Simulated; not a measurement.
# Si2As2Ta2, a composed functional: a self-consistent calculation at fixed positions

Program: an electronic-structure code (development build), plane waves with its own PAW datasets. The cell is strained, with displaced atoms. It was generated, and needn't be a real material.

## Input

Lengths are in Å, energies in eV and positions fractional. Keys for the starting density, mixing and convergence are left out.

```yaml
crystal:
  lattice:
    - [3.444254, -0.018443, -0.04202]
    - [-0.018443, 3.525215, -0.014125]
    - [-0.094355, -0.031718, 7.909139]
  atoms:
    - { symbol: Si, position: [0.046134, 0.077758, 0.996988] }
    - { symbol: Si, position: [0.533699, 0.503605, 0.973478] }
    - { symbol: As, position: [0.557381, 0.984517, 0.601617] }
    - { symbol: As, position: [0.064658, 0.489031, 0.400473] }
    - { symbol: Ta, position: [0.510782, 0.996611, 0.267938] }
    - { symbol: Ta, position: [0.014209, 0.436513, 0.744958] }
kpoints:
  mp_grid: { grid: [5, 5, 3], shift: [0.5, 0.5, 0.0] }
magnetization:
  spin_polarized: false
scf:
  occupations: { method: fermi_dirac }
  lower_state_search: "off"
hamiltonian:
  pseudopotentials: { kind: paw }
  xc: { exchange: r2scan, correlation: pbe }
basis:
  ecutwfc: 500
```

## Result

- Free energy: -30892.4727 eV per cell, -5148.7455 eV per atom (its zero depends on the PAW datasets)
- Energy extrapolated to zero smearing: -30892.4564 eV per cell
- Valence electrons: 64
- k-points at the start of the run: 38
- Spin: not polarised

Electrons near each atom are the smooth valence density's integral over a sphere (radii in Å: Si 1.40, As 1.40, Ta 1.40). The spheres may overlap, only waves up to 11 Å⁻¹ are summed, and the values aren't ionic charges.

| Atom | Electrons |
|---|---|
| Si 1 | 3.94 |
| Si 2 | 3.94 |
| As 3 | 14.44 |
| As 4 | 14.44 |
| Ta 5 | 11.23 |
| Ta 6 | 11.53 |

Long-wave Fourier components of the smooth valence density, as its integral over the cell times exp(-iG·r), in electrons:

| h k l | d, Å | Re | Im |
|---|---|---|---|
| 0 0 1 | 7.907 | -17.6 | 0.85 |
| 0 0 2 | 3.954 | -6.09 | 2.03 |
| 0 1 0 | 3.525 | 0.36 | -3.37 |
| 1 0 0 | 3.443 | -0.17 | -0.77 |
| 0 1 -1 | 3.229 | -2.61 | 0.66 |
| 0 1 1 | 3.210 | 1.28 | -2.21 |
| 1 0 -1 | 3.185 | 4.24 | -2.10 |
| 1 0 1 | 3.129 | -2.96 | 2.43 |
| 0 1 -2 | 2.642 | -1.94 | 18.0 |
| 0 0 3 | 2.636 | 9.42 | -0.06 |
| 1 0 -2 | 2.628 | -6.39 | -14.6 |
| 0 1 2 | 2.620 | 0.80 | -14.3 |
| 1 0 2 | 2.566 | 6.30 | 14.1 |
| 1 -1 0 | 2.477 | -24.1 | 10.7 |

This state isn't known to be the ground state.
